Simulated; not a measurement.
# SeRb2, LC-ωPBE: a self-consistent calculation at fixed positions

Program: an electronic-structure code (development build), plane waves with its own PAW datasets. The cell is a known structure type with other elements put in, then strained and with its atoms displaced. It was generated, and needn't be a real material.

## Input

Lengths are in Å, energies in eV and positions fractional. Keys for the starting density, mixing and convergence are left out.

```yaml
crystal:
  lattice:
    - [5.563013, 0.003649, -0.007732]
    - [0.003649, 5.57963, -0.002066]
    - [-0.005094, -0.001361, 3.679805]
  atoms:
    - { symbol: Se, position: [0.999436, 0.036215, 0.980355] }
    - { symbol: Rb, position: [0.035372, 0.517388, 0.532817] }
    - { symbol: Rb, position: [0.516119, 0.933834, 0.542587] }
kpoints:
  mp_grid: { grid: [2, 2, 4], shift: [0, 0, 0] }
magnetization:
  spin_polarized: false
scf:
  occupations: { method: methfessel_paxton, width: 0.1875 }
hamiltonian:
  pseudopotentials: { kind: paw }
  xc: lc_wpbe
basis:
  ecutwfc: 420
```

## Result

The hybrid ran on the mesh above. Its free energy and density were then corrected to a 3×3×5 mesh, by adding the change that a PBE run showed between the two meshes.

- Free energy: -12008.4480 eV per cell, -4002.8160 eV per atom (its zero depends on the PAW datasets)
- Valence electrons: 34
- k-points at the start of the run: 12
- Spin: not polarised

Electrons near each atom are the smooth valence density's integral over a sphere (radii in Å: Se 1.40, Rb 1.40). The spheres may overlap, only waves up to 11 Å⁻¹ are summed, and the values aren't ionic charges.

| Atom | Electrons |
|---|---|
| Se 1 | 15.12 |
| Rb 2 | 7.49 |
| Rb 3 | 7.49 |

Long-wave Fourier components of the smooth valence density, as the integral over the cell of the density times exp(-iG·r), in electrons:

| h k l | d, Å | Re | Im |
|---|---|---|---|
| 0 1 0 | 5.580 | 13.9 | 0.21 |
| 1 0 0 | 5.563 | 14.7 | -0.79 |
| 1 1 0 | 3.942 | 2.00 | -2.76 |
| 1 -1 0 | 3.937 | 2.15 | 6.29 |
| 0 0 1 | 3.680 | 2.26 | 3.94 |
| 1 0 -1 | 3.073 | 10.9 | -0.52 |
| 0 1 -1 | 3.073 | 11.4 | -6.19 |
| 0 1 1 | 3.071 | 10.9 | -3.18 |
| 1 0 1 | 3.065 | 11.1 | 1.69 |
| 0 2 0 | 2.790 | 15.4 | -2.50 |
| 2 0 0 | 2.781 | 17.3 | -2.30 |
| 1 1 -1 | 2.693 | 16.0 | -1.90 |
| 1 -1 -1 | 2.690 | 17.0 | 0.45 |
| 1 1 1 | 2.687 | 16.6 | -2.60 |

This state isn't known to be the ground state.
